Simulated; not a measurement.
# Li2MnO2, HSE06: a self-consistent calculation at fixed positions

Program: an electronic-structure code (development build), plane waves with its own PAW datasets. The cell matches entry 1513959 of the Crystallography Open Database, at 1.005 times its volume per atom.

## Input

Lengths are in Å, energies in eV and positions fractional. Keys for the starting density, mixing and convergence are left out.

```yaml
crystal:
  lattice:
    - [3.20007576, 0.0, 0.0]
    - [-1.60003788, 2.77134573, 0.0]
    - [0.0, 0.0, 5.31142465]
  atoms:
    - { symbol: Li, position: [0.6667, 0.3333, 0.391] }
    - { symbol: Li, position: [0.3333, 0.6667, 0.609] }
    - { symbol: Mn, position: [0.0, 0.0, 0.0], spin: 4.5 }
    - { symbol: O, position: [0.3333, 0.6667, 0.249] }
    - { symbol: O, position: [0.6667, 0.3333, 0.751] }
kpoints:
  mp_grid: { grid: [4, 4, 2], shift: [0, 0, 0] }
magnetization:
  spin_polarized: true
scf:
  occupations: { method: fermi_dirac }
hamiltonian:
  pseudopotentials: { kind: paw }
  xc: hse06
basis:
  ecutwfc: 420
```

## Result

The hybrid ran on the mesh above. Its free energy and density were then corrected to a 6×6×4 mesh, by adding the change that a PBE run showed between the two meshes.

- Free energy: -5446.1729 eV per cell, -1089.2346 eV per atom (its zero depends on the PAW datasets)
- Valence electrons: 33
- k-points at the start of the run: 14
- Spin: collinear
- Total spin moment of the cell: about 5.0 μB

Electrons near each atom are the smooth valence density's integral over a sphere (radii in Å: Li 1.40, Mn 1.40, O 0.95). The spheres may overlap, only waves up to 11 Å⁻¹ are summed, and the values aren't ionic charges. The spin moments are the program's own, from other spheres that don't overlap.

| Atom | Electrons | Spin moment, μB |
|---|---|---|
| Li 1 | 3.89 | 0.00 |
| Li 2 | 3.89 | 0.00 |
| Mn 3 | 14.03 | 4.34 |
| O 4 | 5.72 | 0.10 |
| O 5 | 5.72 | 0.10 |

Long-wave Fourier components of the smooth valence density, as its integral over the cell times exp(-iG·r), in electrons:

| h k l | d, Å | Re | Im |
|---|---|---|---|
| 0 0 1 | 5.311 | 9.26 | 0.00 |
| 1 -1 0 | 2.771 | 3.69 | 0.00 |
| 0 1 0 | 2.771 | 3.70 | 0.00 |
| 1 0 0 | 2.771 | 3.70 | 0.00 |
| 0 0 2 | 2.656 | 1.88 | 0.00 |
| 1 -1 1 | 2.457 | 15.3 | 0.00 |
| 1 -1 -1 | 2.457 | 5.53 | 0.00 |
| 0 1 1 | 2.457 | 15.3 | 0.00 |
| 0 1 -1 | 2.457 | 5.53 | 0.00 |
| 1 0 1 | 2.457 | 5.53 | 0.00 |
| 1 0 -1 | 2.457 | 15.3 | 0.00 |
| 1 -1 2 | 1.917 | 12.4 | 0.00 |
| 1 -1 -2 | 1.917 | 7.30 | 0.00 |
| 0 1 2 | 1.917 | 12.4 | 0.00 |

This state isn't known to be the ground state.
